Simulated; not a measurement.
# PdCs2I6, r2SCAN: a self-consistent calculation at fixed positions

Program: an electronic-structure code (development build), plane waves with its own PAW datasets. The cell is strained, with displaced atoms. It was generated, and needn't be a real material.

## Input

Lengths are in Å, energies in eV and positions fractional. Keys for the starting density, mixing and convergence are left out.

```yaml
crystal:
  lattice:
    - [0.095655, 5.583188, 5.342957]
    - [5.871055, 0.088936, 5.349676]
    - [6.173553, 5.892405, -0.213562]
  atoms:
    - { symbol: Pd, position: [0.000566, 0.0267, 0.982371] }
    - { symbol: Cs, position: [0.282542, 0.25399, 0.252203] }
    - { symbol: Cs, position: [0.74959, 0.743254, 0.777065] }
    - { symbol: I, position: [0.731621, 0.256599, 0.247511] }
    - { symbol: I, position: [0.263342, 0.803779, 0.199974] }
    - { symbol: I, position: [0.217225, 0.755111, 0.754845] }
    - { symbol: I, position: [0.764646, 0.256835, 0.767757] }
    - { symbol: I, position: [0.223971, 0.246976, 0.745084] }
    - { symbol: I, position: [0.78695, 0.754155, 0.215827] }
kpoints:
  mp_grid: { grid: [3, 3, 3], shift: [0.5, 0.0, 0.0] }
magnetization:
  spin_polarized: false
scf:
  occupations: { method: fermi_dirac }
  lower_state_search: "off"
hamiltonian:
  pseudopotentials: { kind: paw }
  xc: r2scan
basis:
  ecutwfc: 500
```

## Result

- Free energy: -63533.1679 eV per cell, -7059.2409 eV per atom (its zero depends on the PAW datasets)
- Energy extrapolated to zero smearing: -63533.1003 eV per cell
- Valence electrons: 138
- k-points at the start of the run: 14
- Spin: not polarised

Electrons near each atom are the smooth valence density's integral over a sphere (radii in Å: Pd 1.40, Cs 1.40, I 1.40). The spheres may overlap, only waves up to 11 Å⁻¹ are summed, and the values aren't ionic charges.

| Atom | Electrons |
|---|---|
| Pd 1 | 17.36 |
| Cs 2 | 6.69 |
| Cs 3 | 6.69 |
| I 4 | 15.06 |
| I 5 | 15.08 |
| I 6 | 15.04 |
| I 7 | 15.11 |
| I 8 | 15.17 |
| I 9 | 15.09 |

Long-wave Fourier components of the smooth valence density, as its integral over the cell times exp(-iG·r), in electrons:

| h k l | d, Å | Re | Im |
|---|---|---|---|
| 0 0 1 | 6.888 | 27.2 | 2.64 |
| 1 1 1 | 6.544 | 22.1 | -1.25 |
| 0 1 0 | 6.439 | 20.3 | -3.48 |
| 1 0 0 | 6.418 | 22.1 | 0.11 |
| 0 1 1 | 5.961 | 31.6 | 2.34 |
| 1 0 1 | 5.680 | 32.0 | 10.7 |
| 1 1 0 | 5.448 | 30.6 | -4.69 |
| 1 1 2 | 4.258 | -1.41 | 2.31 |
| 1 0 -1 | 4.092 | -1.30 | -6.71 |
| 0 1 -1 | 4.008 | 0.44 | 6.20 |
| 1 -1 0 | 3.981 | -1.69 | -6.87 |
| 1 2 1 | 3.954 | -3.75 | -17.5 |
| 2 1 1 | 3.860 | -1.28 | 8.47 |
| 0 1 2 | 3.668 | 21.3 | 1.94 |

This state isn't known to be the ground state.
